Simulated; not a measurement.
# O6Li2Nb2, a composed functional: a self-consistent calculation at fixed positions

Program: an electronic-structure code (development build), plane waves with its own PAW datasets. The cell is a slab in vacuum. It was generated, and needn't be a real material.

## Input

Lengths are in Å, energies in eV and positions fractional. Keys for the starting density, mixing and convergence are left out.

```yaml
crystal:
  lattice:
    - [5.669257, 0.0, 0.0]
    - [-2.519127, -4.649156, 0.0]
    - [0.0, 0.0, 14.437521]
  atoms:
    - { symbol: O, position: [0.064619, 0.605218, 0.179557] }
    - { symbol: O, position: [0.198676, 0.195438, 0.045162] }
    - { symbol: O, position: [0.007408, 0.081597, 0.250937] }
    - { symbol: O, position: [0.551388, 0.130283, 0.182448] }
    - { symbol: O, position: [0.680467, 0.728478, 0.100195] }
    - { symbol: O, position: [0.769551, 0.266166, 0.020505] }
    - { symbol: Li, position: [0.689081, 0.582305, 0.230606] }
    - { symbol: Li, position: [0.302493, 0.864081, 0.046268] }
    - { symbol: Nb, position: [0.923254, 0.179579, 0.12975] }
    - { symbol: Nb, position: [0.248223, 0.845509, 0.291177] }
kpoints:
  mp_grid: { grid: [4, 4, 1], shift: [0.0, 0.0, 0.0] }
magnetization:
  spin_polarized: false
scf:
  occupations: { method: gaussian, width: 0.0215 }
  lower_state_search: "off"
hamiltonian:
  pseudopotentials: { kind: paw }
  xc:
    exchange: { pbe: { weight: 1.0, kappa: 1.276, mu: 0.1934 } }
    correlation: pbe
basis:
  ecutwfc: 420
```

## Result

- Free energy: -12882.1046 eV per cell, -1288.2105 eV per atom (its zero depends on the PAW datasets)
- Energy extrapolated to zero smearing: -12882.1027 eV per cell
- Valence electrons: 68
- k-points at the start of the run: 10
- Spin: not polarised

Electrons near each atom are the smooth valence density's integral over a sphere (radii in Å: O 0.95, Li 1.40, Nb 1.40). The spheres may overlap, only waves up to 11 Å⁻¹ are summed, and the values aren't ionic charges.

| Atom | Electrons |
|---|---|
| O 1 | 5.60 |
| O 2 | 5.50 |
| O 3 | 5.59 |
| O 4 | 5.49 |
| O 5 | 5.42 |
| O 6 | 5.45 |
| Li 7 | 2.79 |
| Li 8 | 2.44 |
| Nb 9 | 11.81 |
| Nb 10 | 11.05 |

Long-wave Fourier components of the smooth valence density, as its integral over the cell times exp(-iG·r), in electrons:

| h k l | d, Å | Re | Im |
|---|---|---|---|
| 0 0 1 | 14.438 | 30.2 | -47.4 |
| 0 0 2 | 7.219 | -11.8 | -26.7 |
| 1 0 0 | 4.985 | 12.6 | -0.51 |
| 0 0 3 | 4.812 | -3.59 | -1.65 |
| 1 0 1 | 4.712 | 2.28 | -1.75 |
| 1 0 -1 | 4.712 | 8.15 | 17.5 |
| 1 -1 0 | 4.693 | -8.06 | 1.92 |
| 0 1 0 | 4.649 | 13.5 | -6.49 |
| 1 -1 1 | 4.463 | -0.33 | 12.8 |
| 1 -1 -1 | 4.463 | 0.12 | -0.52 |
| 0 1 1 | 4.425 | 3.40 | -22.5 |
| 0 1 -1 | 4.425 | 2.11 | -1.21 |
| 1 0 2 | 4.102 | 6.35 | 0.84 |
| 1 0 -2 | 4.102 | -14.5 | 12.3 |

This state isn't known to be the ground state.
